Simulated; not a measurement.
# Ba2Ti2O6, r2SCAN: a self-consistent calculation at fixed positions

Program: an electronic-structure code (development build), plane waves with its own PAW datasets. The cell matches entry 2100862 of the Crystallography Open Database, at 1.002 times its volume per atom.

## Input

Lengths are in Å, energies in eV and positions fractional. Keys for the starting density, mixing and convergence are left out.

```yaml
crystal:
  lattice:
    - [4.00796773, 4.00796773, 0.0]
    - [0.0, 4.00796773, 4.00796773]
    - [4.00796773, 0.0, 4.00796773]
  atoms:
    - { symbol: Ba, position: [0.25, 0.25, 0.25] }
    - { symbol: Ba, position: [0.75, 0.75, 0.75] }
    - { symbol: Ti, position: [0.0, 0.0, 0.0] }
    - { symbol: Ti, position: [0.5, 0.5, 0.5] }
    - { symbol: O, position: [0.25, 0.75, 0.25] }
    - { symbol: O, position: [0.75, 0.25, 0.75] }
    - { symbol: O, position: [0.25, 0.25, 0.75] }
    - { symbol: O, position: [0.75, 0.75, 0.25] }
    - { symbol: O, position: [0.25, 0.75, 0.75] }
    - { symbol: O, position: [0.75, 0.25, 0.25] }
kpoints:
  mp_grid: { grid: [4, 4, 4], shift: [0.0, 0.0, 0.0] }
magnetization:
  spin_polarized: true
scf:
  occupations: { method: gaussian, width: 0.0865 }
hamiltonian:
  pseudopotentials: { kind: paw }
  xc: r2scan
total_charge: -1
basis:
  ecutwfc: 500
```

## Result

- Free energy: -20354.8201 eV per cell, -2035.4820 eV per atom (its zero depends on the PAW datasets)
- Energy extrapolated to zero smearing: -20354.8153 eV per cell
- Valence electrons: 81
- k-points at the start of the run: 8
- Spin: collinear
- Total spin moment of the cell: about 0.7 μB

Electrons near each atom are the smooth valence density's integral over a sphere (radii in Å: Ba 1.40, Ti 1.40, O 0.95). The spheres may overlap, only waves up to 11 Å⁻¹ are summed, and the values aren't ionic charges. The spin moments are the program's own, from other spheres that don't overlap.

| Atom | Electrons | Spin moment, μB |
|---|---|---|
| Ba 1 | 7.49 | 0.00 |
| Ba 2 | 7.49 | 0.00 |
| Ti 3 | 11.78 | 0.26 |
| Ti 4 | 11.78 | 0.26 |
| O 5 | 5.78 | -0.01 |
| O 6 | 5.78 | -0.01 |
| O 7 | 5.78 | -0.01 |
| O 8 | 5.78 | -0.01 |
| O 9 | 5.78 | -0.01 |
| O 10 | 5.78 | -0.01 |

Long-wave Fourier components of the smooth valence density, as its integral over the cell times exp(-iG·r), in electrons:

| h k l | d, Å | Re | Im |
|---|---|---|---|
| 0 1 1 | 4.008 | 17.3 | 0.00 |
| 1 0 1 | 4.008 | 17.3 | 0.00 |
| 1 1 0 | 4.008 | 17.3 | 0.00 |
| 0 1 -1 | 2.834 | 11.1 | 0.00 |
| 1 0 -1 | 2.834 | 11.1 | 0.00 |
| 1 1 2 | 2.834 | 11.1 | 0.00 |
| 1 2 1 | 2.834 | 11.1 | 0.00 |
| 1 -1 0 | 2.834 | 11.1 | 0.00 |
| 2 1 1 | 2.834 | 11.1 | 0.00 |
| 0 0 2 | 2.314 | -14.2 | 0.00 |
| 0 2 0 | 2.314 | -14.2 | 0.00 |
| 2 0 0 | 2.314 | -14.2 | 0.00 |
| 2 2 2 | 2.314 | -14.2 | 0.00 |
| 0 2 2 | 2.004 | 29.9 | 0.00 |

This state isn't known to be the ground state.
